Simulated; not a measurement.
# Sm3Pd3Hg3, r2SCAN: a self-consistent calculation at fixed positions

Program: an electronic-structure code (development build), plane waves with its own PAW datasets. The cell is strained, with displaced atoms. It was generated, and needn't be a real material.

## Input

Lengths are in Å, energies in eV and positions fractional. Keys for the starting density, mixing and convergence are left out.

```yaml
crystal:
  lattice:
    - [3.826305, 6.64132, 0.022777]
    - [-3.91799, 6.694254, -0.115048]
    - [0.068904, -0.026633, 3.89333]
  atoms:
    - { symbol: Sm, position: [0.588753, 0.413287, 0.493712], spin: 5.0 }
    - { symbol: Sm, position: [0.395989, 0.003431, 0.512133], spin: 5.0 }
    - { symbol: Sm, position: [0.011819, 0.609233, 0.497343], spin: 5.0 }
    - { symbol: Pd, position: [0.995284, 0.006448, 0.487222], spin: 1.0 }
    - { symbol: Pd, position: [0.328682, 0.342049, 0.010437], spin: 1.0 }
    - { symbol: Pd, position: [0.668763, 0.67689, 0.008292], spin: 1.0 }
    - { symbol: Hg, position: [0.2605, 0.731036, 0.005354], spin: 0.0 }
    - { symbol: Hg, position: [0.742621, 0.009168, 0.997878], spin: 0.0 }
    - { symbol: Hg, position: [0.00287, 0.262524, 0.987658], spin: 0.0 }
kpoints:
  mp_grid: { grid: [3, 3, 5], shift: [0.0, 0.5, 0.0] }
magnetization:
  spin_polarized: true
scf:
  occupations: { method: fermi_dirac }
hamiltonian:
  pseudopotentials: { kind: paw }
  xc: r2scan
basis:
  ecutwfc: 500
```

## Result

- Free energy: -87221.7526 eV per cell, -9691.3058 eV per atom (its zero depends on the PAW datasets)
- Energy extrapolated to zero smearing: -87221.5947 eV per cell
- Valence electrons: 162
- k-points at the start of the run: 23
- Spin: collinear
- Total spin moment of the cell: about 17.5 μB

Electrons near each atom are the smooth valence density's integral over a sphere (radii in Å: Sm 1.40, Pd 1.40, Hg 1.40). The spheres may overlap, only waves up to 11 Å⁻¹ are summed, and the values aren't ionic charges. The spin moments are the program's own, from other spheres that don't overlap.

| Atom | Electrons | Spin moment, μB |
|---|---|---|
| Sm 1 | 13.74 | 5.58 |
| Sm 2 | 13.73 | 5.59 |
| Sm 3 | 13.75 | 5.56 |
| Pd 4 | 17.40 | -0.02 |
| Pd 5 | 17.41 | -0.06 |
| Pd 6 | 17.35 | -0.05 |
| Hg 7 | 18.75 | 0.01 |
| Hg 8 | 18.72 | 0.00 |
| Hg 9 | 18.70 | 0.01 |

Long-wave Fourier components of the smooth valence density, as its integral over the cell times exp(-iG·r), in electrons:

| h k l | d, Å | Re | Im |
|---|---|---|---|
| 0 1 0 | 6.733 | 5.92 | 0.50 |
| 1 1 0 | 6.667 | 8.43 | 2.93 |
| 1 0 0 | 6.656 | 7.70 | -2.05 |
| 0 0 1 | 3.891 | 26.5 | -1.67 |
| 1 2 0 | 3.877 | 8.32 | 6.23 |
| 1 -1 0 | 3.870 | 11.9 | 12.9 |
| 2 1 0 | 3.832 | 11.3 | -7.21 |
| 0 1 -1 | 3.425 | -9.65 | -1.54 |
| 1 0 1 | 3.394 | -6.82 | 1.15 |
| 1 1 -1 | 3.380 | -10.0 | 2.46 |
| 0 2 0 | 3.367 | 2.67 | -3.48 |
| 1 1 1 | 3.341 | -6.77 | -0.85 |
| 2 2 0 | 3.333 | 0.74 | 4.59 |
| 2 0 0 | 3.328 | 1.84 | -0.24 |

This state isn't known to be the ground state. An open f shell has many self-consistent states, and a run often ends in a higher one.
